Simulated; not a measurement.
# Fe2F6, r2SCAN: a self-consistent calculation at fixed positions

Program: an electronic-structure code (development build), plane waves with its own PAW datasets. The cell is a known structure type with other elements put in, at an estimated volume. It was generated, and needn't be a real material.

## Input

Lengths are in Å, energies in eV and positions fractional. Keys for the starting density, mixing and convergence are left out.

```yaml
crystal:
  lattice:
    - [3.92078484, 0.0, 0.0]
    - [0.0, 3.92078484, 0.0]
    - [0.0, 0.0, 7.84156968]
  atoms:
    - { symbol: Fe, position: [0.0, 0.0, 0.0], spin: 5.0 }
    - { symbol: Fe, position: [0.0, 0.0, 0.5], spin: -5.0 }
    - { symbol: F, position: [0.5, 0.0, 0.0] }
    - { symbol: F, position: [0.5, 0.0, 0.5] }
    - { symbol: F, position: [0.0, 0.5, 0.0] }
    - { symbol: F, position: [0.0, 0.5, 0.5] }
    - { symbol: F, position: [0.0, 0.0, 0.25] }
    - { symbol: F, position: [0.0, 0.0, 0.75] }
kpoints:
  mp_grid: { grid: [5, 5, 3], shift: [0.0, 0.0, 0.0] }
magnetization:
  spin_polarized: true
scf:
  occupations: { method: fermi_dirac, width: 0.071 }
hamiltonian:
  pseudopotentials: { kind: paw }
  xc: r2scan
basis:
  ecutwfc: 500
```

## Result

- Free energy: -13833.4377 eV per cell, -1729.1797 eV per atom (its zero depends on the PAW datasets)
- Energy extrapolated to zero smearing: -13833.4377 eV per cell
- Valence electrons: 74
- k-points at the start of the run: 12
- Spin: collinear
- Total spin moment of the cell: about 0.0 μB

Electrons near each atom are the smooth valence density's integral over a sphere (radii in Å: Fe 1.40, F 0.96). The spheres may overlap, only waves up to 11 Å⁻¹ are summed, and the values aren't ionic charges. The spin moments are the program's own, from other spheres that don't overlap.

| Atom | Electrons | Spin moment, μB |
|---|---|---|
| Fe 1 | 15.62 | 4.08 |
| Fe 2 | 15.62 | -4.08 |
| F 3 | 6.75 | 0.18 |
| F 4 | 6.75 | -0.18 |
| F 5 | 6.75 | 0.18 |
| F 6 | 6.75 | -0.18 |
| F 7 | 6.75 | 0.00 |
| F 8 | 6.75 | 0.00 |

Long-wave Fourier components of the smooth valence density, as its integral over the cell times exp(-iG·r), in electrons:

| h k l | d, Å | Re | Im |
|---|---|---|---|
| 0 0 2 | 3.921 | 37.0 | 0.00 |
| 0 1 0 | 3.921 | 37.0 | 0.00 |
| 1 0 0 | 3.921 | 37.0 | 0.00 |
| 0 1 2 | 2.772 | 10.6 | 0.00 |
| 0 1 -2 | 2.772 | 10.6 | 0.00 |
| 1 0 2 | 2.772 | 10.6 | 0.00 |
| 1 0 -2 | 2.772 | 10.6 | 0.00 |
| 1 1 0 | 2.772 | 10.6 | 0.00 |
| 1 -1 0 | 2.772 | 10.6 | 0.00 |
| 1 1 2 | 2.264 | -8.57 | 0.00 |
| 1 1 -2 | 2.264 | -8.57 | 0.00 |
| 1 -1 2 | 2.264 | -8.57 | 0.00 |
| 1 -1 -2 | 2.264 | -8.57 | 0.00 |
| 0 0 4 | 1.960 | 39.9 | 0.00 |

This state isn't known to be the ground state.
